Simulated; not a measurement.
# Li2O2Ti, HSE06: a self-consistent calculation at fixed positions

Program: an electronic-structure code (development build), plane waves with its own PAW datasets. The cell is a known structure type with other elements put in, at an estimated volume. It was generated, and needn't be a real material.

## Input

Lengths are in Å, energies in eV and positions fractional. Keys for the starting density, mixing and convergence are left out.

```yaml
crystal:
  lattice:
    - [0.0, 2.90274705, 0.0]
    - [3.7117968, 0.0, 0.0]
    - [1.8558984, 1.45137403, -4.76416346]
  atoms:
    - { symbol: Li, position: [0.7187, 0.7187, 0.5626] }
    - { symbol: Li, position: [0.2813, 0.2813, 0.4374] }
    - { symbol: O, position: [0.6427, 0.1427, 0.7146] }
    - { symbol: O, position: [0.3573, 0.8573, 0.2854] }
    - { symbol: Ti, position: [0.0, 0.0, 0.0], spin: 1.0 }
kpoints:
  mp_grid: { grid: [6, 5, 4], shift: [0, 0, 0] }
magnetization:
  spin_polarized: true
scf:
  occupations: { method: cold, width: 0.0252 }
hamiltonian:
  pseudopotentials: { kind: paw }
  xc: hse06
basis:
  ecutwfc: 420
```

## Result

- Free energy: -4048.5865 eV per cell, -809.7173 eV per atom (its zero depends on the PAW datasets)
- Energy extrapolated to zero smearing: -4048.5865 eV per cell
- Valence electrons: 30
- k-points at the start of the run: 62
- Spin: collinear, with every site's spin moment under 0.01 μB

Electrons near each atom are the smooth valence density's integral over a sphere (radii in Å: Li 1.40, O 0.95, Ti 1.40). The spheres may overlap, only waves up to 11 Å⁻¹ are summed, and the values aren't ionic charges.

| Atom | Electrons |
|---|---|
| Li 1 | 3.76 |
| Li 2 | 3.76 |
| O 3 | 5.81 |
| O 4 | 5.81 |
| Ti 5 | 11.47 |

Long-wave Fourier components of the smooth valence density, as its integral over the cell times exp(-iG·r), in electrons:

| h k l | d, Å | Re | Im |
|---|---|---|---|
| 0 0 1 | 4.764 | 2.79 | 0.00 |
| 0 1 0 | 3.459 | 13.2 | 0.00 |
| 0 1 1 | 3.459 | 13.2 | 0.00 |
| 1 0 0 | 2.777 | 0.83 | 0.00 |
| 1 0 1 | 2.777 | 0.83 | 0.00 |
| 0 1 2 | 2.413 | 0.84 | 0.00 |
| 0 1 -1 | 2.413 | 0.84 | 0.00 |
| 0 0 2 | 2.382 | 1.54 | 0.00 |
| 1 -1 0 | 2.287 | 1.65 | 0.00 |
| 1 1 1 | 2.287 | 1.65 | 0.00 |
| 1 0 2 | 2.143 | 13.2 | 0.00 |
| 1 0 -1 | 2.143 | 13.2 | 0.00 |
| 1 1 0 | 2.061 | 3.56 | 0.00 |
| 1 1 2 | 2.061 | 3.56 | 0.00 |

This state isn't known to be the ground state. A hybrid can settle in a wrong state on a partly filled d or f shell, so these values are doubtful.
